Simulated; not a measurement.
# Ba15O16, r2SCAN +U: a self-consistent calculation at fixed positions

Program: an electronic-structure code (development build), plane waves with its own PAW datasets. The cell is a crystal's, with a point defect. It was generated, and needn't be a real material.

## Input

Lengths are in Å, energies in eV and positions fractional. Keys for the starting density, mixing and convergence are left out.

```yaml
crystal:
  lattice:
    - [-5.52034176, 5.52034176, 5.52034176]
    - [5.52034176, -5.52034176, 5.52034176]
    - [5.52034176, 5.52034176, -5.52034176]
  atoms:
    - { symbol: Ba, position: [0.0, 0.25, 0.75] }
    - { symbol: Ba, position: [0.0, 0.5, 0.5] }
    - { symbol: Ba, position: [0.010011885, 0.75, 0.260011885] }
    - { symbol: Ba, position: [0.25, 0.0, 0.75] }
    - { symbol: Ba, position: [0.25, 0.25, 0.5] }
    - { symbol: Ba, position: [0.25, 0.5, 0.25] }
    - { symbol: Ba, position: [0.25, 0.75, 0.0] }
    - { symbol: Ba, position: [0.5, 0.0, 0.5] }
    - { symbol: Ba, position: [0.5, 0.25, 0.25] }
    - { symbol: Ba, position: [0.489988115, 0.489988115, 0.0] }
    - { symbol: Ba, position: [0.489988115, 0.75, 0.739988115] }
    - { symbol: Ba, position: [0.75, 0.010011885, 0.260011885] }
    - { symbol: Ba, position: [0.75, 0.25, 0.0] }
    - { symbol: Ba, position: [0.75, 0.489988115, 0.739988115] }
    - { symbol: Ba, position: [0.75, 0.75, 0.5] }
    - { symbol: O, position: [0.5, 0.5, 0.5] }
    - { symbol: O, position: [0.5, 0.75, 0.25] }
    - { symbol: O, position: [0.5, 0.0, 0.0] }
    - { symbol: O, position: [0.5, 0.25, 0.75] }
    - { symbol: O, position: [0.75, 0.5, 0.25] }
    - { symbol: O, position: [0.75, 0.75, 0.0], spin: 1.0 }
    - { symbol: O, position: [0.75, 0.0, 0.75] }
    - { symbol: O, position: [0.75, 0.25, 0.5] }
    - { symbol: O, position: [0.0, 0.5, 0.0] }
    - { symbol: O, position: [0.0, 0.75, 0.75] }
    - { symbol: O, position: [0.0, 0.0, 0.5] }
    - { symbol: O, position: [0.0, 0.25, 0.25] }
    - { symbol: O, position: [0.25, 0.5, 0.75] }
    - { symbol: O, position: [0.25, 0.75, 0.5] }
    - { symbol: O, position: [0.25, 0.0, 0.25] }
    - { symbol: O, position: [0.25, 0.25, 0.0] }
kpoints:
  mp_grid: { grid: [3, 3, 3], shift: [0.5, 0.5, 0.5] }
magnetization:
  spin_polarized: true
scf:
  occupations: { method: fermi_dirac, width: 0.0131 }
hamiltonian:
  pseudopotentials: { kind: paw }
  xc: r2scan
  hubbard:
    projectors: all-electron-ortho-atomic
    sites: [{ species: O, l: p, u_eff: 8.67 }]
basis:
  ecutwfc: 500
total_charge: -1
```

## Result

- Free energy: -98565.9621 eV per cell, -3179.5472 eV per atom (its zero depends on the PAW datasets)
- Energy extrapolated to zero smearing: -98565.9621 eV per cell
- Valence electrons: 247
- k-points at the start of the run: 6
- Spin: collinear

Electrons near each atom are the smooth valence density's integral over a sphere (radii in Å: Ba 1.40, O 0.95). The spheres may overlap, only waves up to 11 Å⁻¹ are summed, and the values aren't ionic charges. The spin moments are the program's own, from other spheres that don't overlap.

| Atom | Electrons | Spin moment, μB |
|---|---|---|
| Ba 1 | 7.38 | 0.00 |
| Ba 2 | 7.39 | 0.00 |
| Ba 3 | 7.38 | 0.00 |
| Ba 4 | 7.38 | 0.00 |
| Ba 5 | 7.38 | 0.00 |
| Ba 6 | 7.38 | 0.00 |
| Ba 7 | 7.38 | 0.00 |
| Ba 8 | 7.39 | 0.00 |
| Ba 9 | 7.38 | 0.00 |
| Ba 10 | 7.38 | 0.01 |
| Ba 11 | 7.38 | 0.00 |
| Ba 12 | 7.38 | 0.00 |
| Ba 13 | 7.38 | 0.00 |
| Ba 14 | 7.38 | 0.00 |
| Ba 15 | 7.38 | 0.00 |
| O 16 | 5.75 | 0.00 |
| O 17 | 5.75 | 0.00 |
| O 18 | 5.75 | 0.00 |
| O 19 | 5.75 | 0.00 |
| O 20 | 5.75 | 0.00 |
| O 21 | 5.46 | 0.94 |
| O 22 | 5.71 | 0.00 |
| O 23 | 5.77 | 0.00 |
| O 24 | 5.75 | 0.00 |
| O 25 | 5.71 | 0.00 |
| O 26 | 5.75 | 0.00 |
| O 27 | 5.71 | 0.00 |
| O 28 | 5.75 | 0.00 |
| O 29 | 5.77 | 0.00 |
| O 30 | 5.71 | 0.00 |
| O 31 | 5.71 | 0.01 |

Long-wave Fourier components of the smooth valence density, as its integral over the cell times exp(-iG·r), in electrons:

| h k l | d, Å | Re | Im |
|---|---|---|---|
| 0 0 1 | 7.807 | -10.3 | 0.00 |
| 0 1 0 | 7.807 | -7.87 | -1.84 |
| 0 1 -1 | 7.807 | -7.87 | -1.84 |
| 1 0 0 | 7.807 | -7.87 | -1.84 |
| 1 0 -1 | 7.807 | -7.87 | -1.84 |
| 1 -1 0 | 7.807 | -10.3 | 0.00 |
| 1 1 -1 | 5.520 | -6.22 | 0.83 |
| 1 -1 1 | 5.520 | -7.02 | 0.00 |
| 1 -1 -1 | 5.520 | -7.02 | 0.00 |
| 0 1 1 | 4.507 | -5.77 | -1.38 |
| 0 1 -2 | 4.507 | -5.77 | -1.38 |
| 0 2 -1 | 4.507 | -4.08 | 0.70 |
| 1 0 1 | 4.507 | -5.77 | -1.38 |
| 1 0 -2 | 4.507 | -5.77 | -1.38 |

This state isn't known to be the ground state.
